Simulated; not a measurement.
# Ta2O9CaBa3, r2SCAN: a self-consistent calculation at fixed positions

Program: an electronic-structure code (development build), plane waves with its own PAW datasets. The cell is a known structure type with other elements put in, at an estimated volume, with no exact symmetry. It was generated, and needn't be a real material.

## Input

Lengths are in Å, energies in eV and positions fractional. Keys for the starting density, mixing and convergence are left out.

```yaml
crystal:
  lattice:
    - [2.86311671, 4.9661914, -0.01655134]
    - [-2.86773427, 4.9688575, -0.00419509]
    - [-0.01551294, -0.01503815, 7.17320946]
  atoms:
    - { symbol: Ta, position: [0.359642, 0.33374, 0.160447] }
    - { symbol: Ta, position: [0.669313, 0.681835, 0.838536] }
    - { symbol: O, position: [0.116873, 0.701962, 0.327587] }
    - { symbol: O, position: [0.139371, 0.193078, 0.311878] }
    - { symbol: O, position: [0.662913, 0.152465, 0.316091] }
    - { symbol: O, position: [0.864146, 0.347787, 0.669437] }
    - { symbol: O, position: [0.329197, 0.862857, 0.662282] }
    - { symbol: O, position: [0.862806, 0.819716, 0.686967] }
    - { symbol: Ca, position: [0.016189, 0.003521, 0.514478] }
    - { symbol: Ba, position: [0.976191, 0.005236, 0.983733] }
    - { symbol: O, position: [0.490238, 0.52743, 0.026405] }
    - { symbol: O, position: [0.002623, 0.521306, 0.005461] }
    - { symbol: O, position: [0.516523, 0.006811, 0.002853] }
    - { symbol: Ba, position: [0.378266, 0.309636, 0.661552] }
    - { symbol: Ba, position: [0.670993, 0.656221, 0.328032] }
kpoints:
  mp_grid: { grid: [4, 4, 3], shift: [0.0, 0.0, 0.0] }
magnetization:
  spin_polarized: false
scf:
  occupations: { method: fermi_dirac }
  lower_state_search: "off"
hamiltonian:
  pseudopotentials: { kind: paw }
  xc: r2scan
basis:
  ecutwfc: 500
```

## Result

- Free energy: -44742.3918 eV per cell, -2982.8261 eV per atom (its zero depends on the PAW datasets)
- Energy extrapolated to zero smearing: -44742.3917 eV per cell
- Valence electrons: 120
- k-points at the start of the run: 26
- Spin: not polarised

Electrons near each atom are the smooth valence density's integral over a sphere (radii in Å: Ta 1.40, O 0.95, Ca 1.40, Ba 1.40). The spheres may overlap, only waves up to 11 Å⁻¹ are summed, and the values aren't ionic charges.

| Atom | Electrons |
|---|---|
| Ta 1 | 11.90 |
| Ta 2 | 11.55 |
| O 3 | 5.70 |
| O 4 | 5.71 |
| O 5 | 5.79 |
| O 6 | 5.75 |
| O 7 | 5.79 |
| O 8 | 5.78 |
| Ca 9 | 9.72 |
| Ba 10 | 7.46 |
| O 11 | 5.85 |
| O 12 | 5.79 |
| O 13 | 5.86 |
| Ba 14 | 7.39 |
| Ba 15 | 7.42 |

Long-wave Fourier components of the smooth valence density, as its integral over the cell times exp(-iG·r), in electrons:

| h k l | d, Å | Re | Im |
|---|---|---|---|
| 0 0 1 | 7.173 | 4.75 | -0.45 |
| 1 1 0 | 4.968 | -2.94 | 2.06 |
| 0 1 0 | 4.966 | 0.44 | 1.17 |
| 1 0 0 | 4.962 | -0.07 | 2.68 |
| 1 0 -1 | 4.092 | -1.68 | 0.24 |
| 1 1 -1 | 4.092 | -23.3 | 5.01 |
| 0 1 1 | 4.086 | -23.3 | 4.37 |
| 0 1 -1 | 4.080 | 1.64 | -1.58 |
| 1 1 1 | 4.076 | 2.16 | 2.07 |
| 1 0 1 | 4.070 | -23.0 | 4.11 |
| 0 0 2 | 3.587 | -4.09 | -3.60 |
| 1 0 -2 | 2.915 | 14.4 | -4.76 |
| 1 1 -2 | 2.914 | 1.04 | 2.19 |
| 0 1 2 | 2.910 | -4.46 | 2.60 |

This state isn't known to be the ground state.
